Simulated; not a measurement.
# Ho2In2Ag4, PBE +U: a self-consistent calculation at fixed positions

Program: an electronic-structure code (development build), plane waves with its own PAW datasets. The cell is strained, with displaced atoms. It was generated, and needn't be a real material.

## Input

Lengths are in Å, energies in eV and positions fractional. Keys for the starting density, mixing and convergence are left out.

```yaml
crystal:
  lattice:
    - [-7.067897, 3.593936, 3.584776]
    - [3.471173, 0.009073, 3.450151]
    - [3.430588, 3.337557, 0.049658]
  atoms:
    - { symbol: Ho, position: [0.994142, 0.021067, 0.020985] }
    - { symbol: Ho, position: [0.504688, 0.503241, 0.527435] }
    - { symbol: In, position: [0.257964, 0.747134, 0.7243] }
    - { symbol: In, position: [0.747047, 0.241258, 0.235233] }
    - { symbol: Ag, position: [0.106959, 0.354169, 0.367906] }
    - { symbol: Ag, position: [0.633007, 0.909867, 0.860532] }
    - { symbol: Ag, position: [0.382128, 0.155545, 0.10074] }
    - { symbol: Ag, position: [0.886309, 0.636632, 0.607493] }
kpoints:
  mp_grid: { grid: [3, 4, 5], shift: [0.0, 0.0, 0.5] }
magnetization:
  spin_polarized: true
scf:
  occupations: { method: fermi_dirac, width: 0.1018 }
hamiltonian:
  pseudopotentials: { kind: paw }
  xc: pbe
  hubbard:
    projectors: all-electron-ortho-atomic
    sites: [{ species: Ho, l: f, u_eff: 3.98 }]
basis:
  ecutwfc: 420
```

## Result

- Free energy: -64197.3284 eV per cell, -8024.6660 eV per atom (its zero depends on the PAW datasets)
- Energy extrapolated to zero smearing: -64197.2283 eV per cell
- Valence electrons: 144
- k-points at the start of the run: 31
- Spin: collinear
- Total spin moment of the cell: about 7.8 μB

Electrons near each atom are the smooth valence density's integral over a sphere (radii in Å: Ho 1.40, In 1.40, Ag 1.40). The spheres may overlap, only waves up to 11 Å⁻¹ are summed, and the values aren't ionic charges. The spin moments are the program's own, from other spheres that don't overlap.

| Atom | Electrons | Spin moment, μB |
|---|---|---|
| Ho 1 | 18.92 | 3.86 |
| Ho 2 | 18.88 | 3.80 |
| In 3 | 11.50 | 0.00 |
| In 4 | 11.55 | 0.00 |
| Ag 5 | 18.15 | 0.00 |
| Ag 6 | 18.18 | 0.00 |
| Ag 7 | 18.18 | 0.00 |
| Ag 8 | 18.18 | 0.00 |

Long-wave Fourier components of the smooth valence density, as its integral over the cell times exp(-iG·r), in electrons:

| h k l | d, Å | Re | Im |
|---|---|---|---|
| 1 0 0 | 8.214 | 1.49 | 3.08 |
| 1 -1 -1 | 4.159 | 0.07 | 4.53 |
| 0 1 0 | 4.132 | 2.35 | -6.79 |
| 2 0 0 | 4.107 | 18.5 | 1.08 |
| 0 0 1 | 4.035 | -0.68 | 1.52 |
| 0 1 1 | 3.978 | 11.6 | -10.5 |
| 1 -1 0 | 3.963 | 12.7 | 3.43 |
| 1 0 -1 | 3.900 | 8.24 | 7.85 |
| 2 -1 -1 | 3.490 | -10.2 | 5.69 |
| 1 1 0 | 3.469 | -7.75 | 3.81 |
| 1 0 1 | 3.396 | -9.26 | -7.20 |
| 1 1 1 | 3.191 | -3.80 | 4.50 |
| 2 -1 0 | 3.188 | -0.83 | 1.55 |
| 2 0 -1 | 3.167 | -2.15 | 4.41 |

This state isn't known to be the ground state. An open f shell has many self-consistent states, and a run often ends in a higher one.
